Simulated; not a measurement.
# Ni2Cr4O8, PBE +U: a self-consistent calculation at fixed positions

Program: an electronic-structure code (development build), plane waves with its own PAW datasets. The cell is a known structure type with other elements put in, at an estimated volume. It was generated, and needn't be a real material.

## Input

Lengths are in Å, energies in eV and positions fractional. Keys for the starting density, mixing and convergence are left out.

```yaml
crystal:
  lattice:
    - [0.0, 4.12607914, 4.12607914]
    - [4.12607914, 0.0, 4.12607914]
    - [4.12607914, 4.12607914, 0.0]
  atoms:
    - { symbol: Ni, position: [0.125, 0.125, 0.125] }
    - { symbol: Ni, position: [0.875, 0.875, 0.875] }
    - { symbol: Cr, position: [0.5, 0.5, 0.5] }
    - { symbol: Cr, position: [0.0, 0.5, 0.5] }
    - { symbol: Cr, position: [0.5, 0.5, 0.0] }
    - { symbol: Cr, position: [0.5, 0.0, 0.5] }
    - { symbol: O, position: [0.2642, 0.2642, 0.2642] }
    - { symbol: O, position: [0.2926, 0.7358, 0.7358] }
    - { symbol: O, position: [0.2642, 0.2642, 0.7074] }
    - { symbol: O, position: [0.7358, 0.2926, 0.7358] }
    - { symbol: O, position: [0.7074, 0.2642, 0.2642] }
    - { symbol: O, position: [0.7358, 0.7358, 0.7358] }
    - { symbol: O, position: [0.2642, 0.7074, 0.2642] }
    - { symbol: O, position: [0.7358, 0.7358, 0.2926] }
kpoints:
  mp_grid: { grid: [4, 4, 4], shift: [0.0, 0.0, 0.0] }
magnetization:
  spin_polarized: true
scf:
  occupations: { method: fermi_dirac, width: 0.0154 }
hamiltonian:
  pseudopotentials: { kind: paw }
  xc: pbe
  hubbard:
    projectors: all-electron-ortho-atomic
    sites:
      - { species: Cr, l: d, u_eff: 5.26 }
      - { species: Ni, l: d, u_eff: 5.63 }
basis:
  ecutwfc: 420
```

## Result

- Free energy: -29717.7977 eV per cell, -2122.6998 eV per atom (its zero depends on the PAW datasets)
- Energy extrapolated to zero smearing: -29717.7977 eV per cell
- Valence electrons: 140
- k-points at the start of the run: 36 (the crystal's symmetry wasn't imposed)
- Spin: collinear
- Total spin moment of the cell: about 8.0 μB

Electrons near each atom are the smooth valence density's integral over a sphere (radii in Å: Ni 1.38, Cr 1.40, O 0.95). The spheres may overlap, only waves up to 11 Å⁻¹ are summed, and the values aren't ionic charges. The spin moments are the program's own, from other spheres that don't overlap.

| Atom | Electrons | Spin moment, μB |
|---|---|---|
| Ni 1 | 17.53 | -1.66 |
| Ni 2 | 17.53 | -1.66 |
| Cr 3 | 14.40 | 2.45 |
| Cr 4 | 14.40 | 2.45 |
| Cr 5 | 14.40 | 2.44 |
| Cr 6 | 14.40 | 2.44 |
| O 7 | 5.83 | -0.07 |
| O 8 | 5.83 | -0.07 |
| O 9 | 5.83 | -0.04 |
| O 10 | 5.83 | -0.04 |
| O 11 | 5.83 | -0.07 |
| O 12 | 5.83 | -0.07 |
| O 13 | 5.83 | -0.07 |
| O 14 | 5.83 | -0.07 |

Long-wave Fourier components of the smooth valence density, as its integral over the cell times exp(-iG·r), in electrons:

| h k l | d, Å | Re | Im |
|---|---|---|---|
| 0 0 1 | 4.764 | -6.67 | -0.01 |
| 0 1 0 | 4.764 | -6.67 | 0.01 |
| 1 0 0 | 4.764 | -6.63 | 0.00 |
| 1 1 1 | 4.764 | 6.63 | 0.00 |
| 0 1 1 | 4.126 | -0.03 | 0.00 |
| 1 2 1 | 2.918 | -27.6 | -0.04 |
| 2 1 1 | 2.918 | -27.6 | 0.00 |
| 0 1 -1 | 2.918 | 27.5 | 0.08 |
| 1 0 -1 | 2.918 | 27.6 | 0.04 |
| 1 1 2 | 2.918 | -27.6 | 0.04 |
| 1 -1 0 | 2.918 | 27.6 | -0.04 |
| 0 1 2 | 2.488 | -32.1 | 0.05 |
| 0 2 1 | 2.488 | -32.1 | -0.05 |
| 1 0 2 | 2.488 | -32.0 | 0.05 |

This state isn't known to be the ground state.
